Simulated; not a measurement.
# Se6Ga6, r2SCAN: a self-consistent calculation at fixed positions

Program: an electronic-structure code (development build), plane waves with its own PAW datasets. The cell is a known structure type with other elements put in, then strained and with its atoms displaced. It was generated, and needn't be a real material.

## Input

Lengths are in Å, energies in eV and positions fractional. Keys for the starting density, mixing and convergence are left out.

```yaml
crystal:
  lattice:
    - [0.017771, 3.901585, -0.028773]
    - [8.210169, -1.912862, 0.065342]
    - [-2.522515, 0.060105, -9.68964]
  atoms:
    - { symbol: Se, position: [0.416326, 0.882393, 0.163837] }
    - { symbol: Se, position: [0.543907, 0.068034, 0.826708] }
    - { symbol: Se, position: [0.141993, 0.26423, 0.549656] }
    - { symbol: Se, position: [0.846634, 0.685637, 0.450993] }
    - { symbol: Ga, position: [0.782604, 0.528218, 0.190689] }
    - { symbol: Ga, position: [0.329252, 0.478386, 0.809581] }
    - { symbol: Ga, position: [0.475777, 0.892897, 0.420901] }
    - { symbol: Ga, position: [0.542305, 0.125591, 0.580226] }
    - { symbol: Se, position: [0.169712, 0.316124, 0.169668] }
    - { symbol: Se, position: [0.867514, 0.68458, 0.836549] }
    - { symbol: Ga, position: [0.839035, 0.732141, 0.084139] }
    - { symbol: Ga, position: [0.150077, 0.266965, 0.933302] }
kpoints:
  mp_grid: { grid: [5, 3, 2], shift: [0.0, 0.0, 0.5] }
magnetization:
  spin_polarized: false
scf:
  occupations: { method: fermi_dirac, width: 0.0203 }
  lower_state_search: "off"
hamiltonian:
  pseudopotentials: { kind: paw }
  xc: r2scan
basis:
  ecutwfc: 500
```

## Result

- Free energy: -55616.1656 eV per cell, -4634.6805 eV per atom (its zero depends on the PAW datasets)
- Energy extrapolated to zero smearing: -55616.1656 eV per cell
- Valence electrons: 174
- k-points at the start of the run: 15
- Spin: not polarised

Electrons near each atom are the smooth valence density's integral over a sphere (radii in Å: Se 1.40, Ga 1.40). The spheres may overlap, only waves up to 11 Å⁻¹ are summed, and the values aren't ionic charges.

| Atom | Electrons |
|---|---|
| Se 1 | 15.19 |
| Se 2 | 14.98 |
| Se 3 | 15.17 |
| Se 4 | 14.96 |
| Ga 5 | 12.09 |
| Ga 6 | 11.97 |
| Ga 7 | 12.11 |
| Ga 8 | 12.44 |
| Se 9 | 15.09 |
| Se 10 | 15.07 |
| Ga 11 | 12.46 |
| Ga 12 | 12.13 |

Long-wave Fourier components of the smooth valence density, as the integral over the cell of the density times exp(-iG·r), in electrons:

| h k l | d, Å | Re | Im |
|---|---|---|---|
| 0 0 1 | 9.673 | 10.4 | -0.92 |
| 0 1 0 | 7.941 | -3.12 | 2.22 |
| 0 1 -1 | 7.102 | -34.8 | 0.36 |
| 0 1 1 | 5.483 | 6.95 | 7.68 |
| 0 0 2 | 4.837 | 2.99 | -1.82 |
| 0 1 -2 | 4.705 | 27.6 | -3.17 |
| 0 2 -1 | 4.059 | -30.3 | 2.94 |
| 0 2 0 | 3.970 | -27.1 | -5.10 |
| 1 0 0 | 3.800 | -4.70 | -1.50 |
| 1 -1 0 | 3.777 | 7.28 | -4.06 |
| 0 1 2 | 3.726 | -3.90 | -3.83 |
| 1 -1 1 | 3.613 | 8.77 | 4.06 |
| 1 0 -1 | 3.595 | 4.74 | 2.47 |
| 0 2 -2 | 3.551 | -52.1 | -16.0 |

This state isn't known to be the ground state.
